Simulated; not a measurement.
# Sr2F2Cl2, a composed functional: a self-consistent calculation at fixed positions

Program: an electronic-structure code (development build), plane waves with its own PAW datasets. The cell matches entry 9013892 of the Crystallography Open Database, at 0.991 times its volume per atom.

## Input

Lengths are in Å, energies in eV and positions fractional. Keys for the starting density, mixing and convergence are left out.

```yaml
crystal:
  lattice:
    - [4.113644, 0.0, 0.0]
    - [0.0, 4.113644, 0.0]
    - [0.0, 0.0, 6.937231]
  atoms:
    - { symbol: Sr, position: [0.25, 0.25, 0.2015] }
    - { symbol: Sr, position: [0.75, 0.75, 0.7985] }
    - { symbol: F, position: [0.75, 0.25, 0.0] }
    - { symbol: F, position: [0.25, 0.75, 0.0] }
    - { symbol: Cl, position: [0.25, 0.25, 0.6429] }
    - { symbol: Cl, position: [0.75, 0.75, 0.3571] }
kpoints:
  mp_grid: { grid: [5, 5, 3], shift: [0.0, 0.0, 0.0] }
magnetization:
  spin_polarized: false
scf:
  occupations: { method: fermi_dirac }
  lower_state_search: "off"
hamiltonian:
  pseudopotentials: { kind: paw }
  xc: { exchange: r2scan, correlation: pbe }
basis:
  ecutwfc: 500
```

## Result

- Free energy: -10912.2195 eV per cell, -1818.7033 eV per atom (its zero depends on the PAW datasets)
- Energy extrapolated to zero smearing: -10912.2195 eV per cell
- Valence electrons: 48
- k-points at the start of the run: 12
- Spin: not polarised

Electrons near each atom are the smooth valence density's integral over a sphere (radii in Å: Sr 1.40, F 0.96, Cl 1.28). The spheres may overlap, only waves up to 11 Å⁻¹ are summed, and the values aren't ionic charges.

| Atom | Electrons |
|---|---|
| Sr 1 | 8.00 |
| Sr 2 | 8.00 |
| F 3 | 6.78 |
| F 4 | 6.78 |
| Cl 5 | 6.30 |
| Cl 6 | 6.30 |

Long-wave Fourier components of the smooth valence density, as its integral over the cell times exp(-iG·r), in electrons:

| h k l | d, Å | Re | Im |
|---|---|---|---|
| 0 0 1 | 6.937 | 10.7 | 0.00 |
| 0 1 1 | 3.538 | -3.68 | 0.00 |
| 0 1 -1 | 3.538 | 3.68 | 0.00 |
| 1 0 1 | 3.538 | -3.68 | 0.00 |
| 1 0 -1 | 3.538 | 3.68 | 0.00 |
| 0 0 2 | 3.469 | 1.15 | 0.00 |
| 1 1 0 | 2.909 | -4.82 | 0.00 |
| 1 -1 0 | 2.909 | 4.82 | 0.00 |
| 1 1 1 | 2.683 | 11.7 | 0.00 |
| 1 1 -1 | 2.683 | 11.7 | 0.00 |
| 1 -1 1 | 2.683 | -11.7 | 0.00 |
| 1 -1 -1 | 2.683 | -11.7 | 0.00 |
| 0 1 2 | 2.652 | -10.2 | 0.00 |
| 0 1 -2 | 2.652 | 10.2 | 0.00 |

This state isn't known to be the ground state.
